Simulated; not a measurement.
# Au2Yb2Sb2, PBE +U: a self-consistent calculation at fixed positions

Program: an electronic-structure code (development build), plane waves with its own PAW datasets. The cell is strained, with displaced atoms. It was generated, and needn't be a real material.

## Input

Lengths are in Å, energies in eV and positions fractional. Keys for the starting density, mixing and convergence are left out.

```yaml
crystal:
  lattice:
    - [4.618477, -0.18443, -0.073446]
    - [-2.468959, 4.21291, 0.039999]
    - [-0.122408, 0.006305, 7.587577]
  atoms:
    - { symbol: Au, position: [0.326335, 0.667739, 0.043948] }
    - { symbol: Au, position: [0.664313, 0.338372, 0.541015] }
    - { symbol: Yb, position: [0.998241, 0.005451, 0.246012] }
    - { symbol: Yb, position: [0.998708, 0.998443, 0.745426] }
    - { symbol: Sb, position: [0.336253, 0.6751, 0.483099] }
    - { symbol: Sb, position: [0.663957, 0.334931, 0.967231] }
kpoints:
  mp_grid: { grid: [5, 5, 3], shift: [0.0, 0.0, 0.0] }
magnetization:
  spin_polarized: true
scf:
  occupations: { method: fermi_dirac }
hamiltonian:
  pseudopotentials: { kind: paw }
  xc: pbe
  hubbard:
    projectors: atomic
    sites: [{ species: Yb, l: f, u: 8.11, j: 0.54 }]
basis:
  ecutwfc: 420
```

## Result

- Free energy: -66861.3934 eV per cell, -11143.5656 eV per atom (its zero depends on the PAW datasets)
- Energy extrapolated to zero smearing: -66861.3805 eV per cell
- Valence electrons: 116
- k-points at the start of the run: 38
- Spin: collinear, with every site's spin moment under 0.01 μB

Electrons near each atom are the smooth valence density's integral over a sphere (radii in Å: Au 1.40, Yb 1.40, Sb 1.40). The spheres may overlap, only waves up to 11 Å⁻¹ are summed, and the values aren't ionic charges.

| Atom | Electrons |
|---|---|
| Au 1 | 17.93 |
| Au 2 | 17.94 |
| Yb 3 | 22.13 |
| Yb 4 | 22.15 |
| Sb 5 | 13.24 |
| Sb 6 | 13.24 |

Long-wave Fourier components of the smooth valence density, as the integral over the cell of the density times exp(-iG·r), in electrons:

| h k l | d, Å | Re | Im |
|---|---|---|---|
| 0 0 1 | 7.585 | -0.37 | 1.03 |
| 1 -1 0 | 4.160 | 12.7 | -0.22 |
| 0 1 0 | 4.111 | 12.9 | 0.16 |
| 1 0 0 | 3.890 | 12.7 | -0.05 |
| 0 0 2 | 3.792 | 6.64 | -9.72 |
| 1 -1 -1 | 3.693 | -10.4 | 5.15 |
| 0 1 -1 | 3.615 | -8.20 | 5.25 |
| 0 1 1 | 3.614 | 8.03 | 4.14 |
| 1 -1 1 | 3.604 | 9.27 | 5.14 |
| 1 0 -1 | 3.500 | 9.42 | -4.79 |
| 1 0 1 | 3.424 | -7.87 | -5.86 |
| 1 -1 -2 | 2.844 | -51.2 | -2.52 |
| 0 1 -2 | 2.788 | -50.4 | -0.36 |
| 0 1 2 | 2.787 | -47.0 | 2.51 |

This state isn't known to be the ground state.
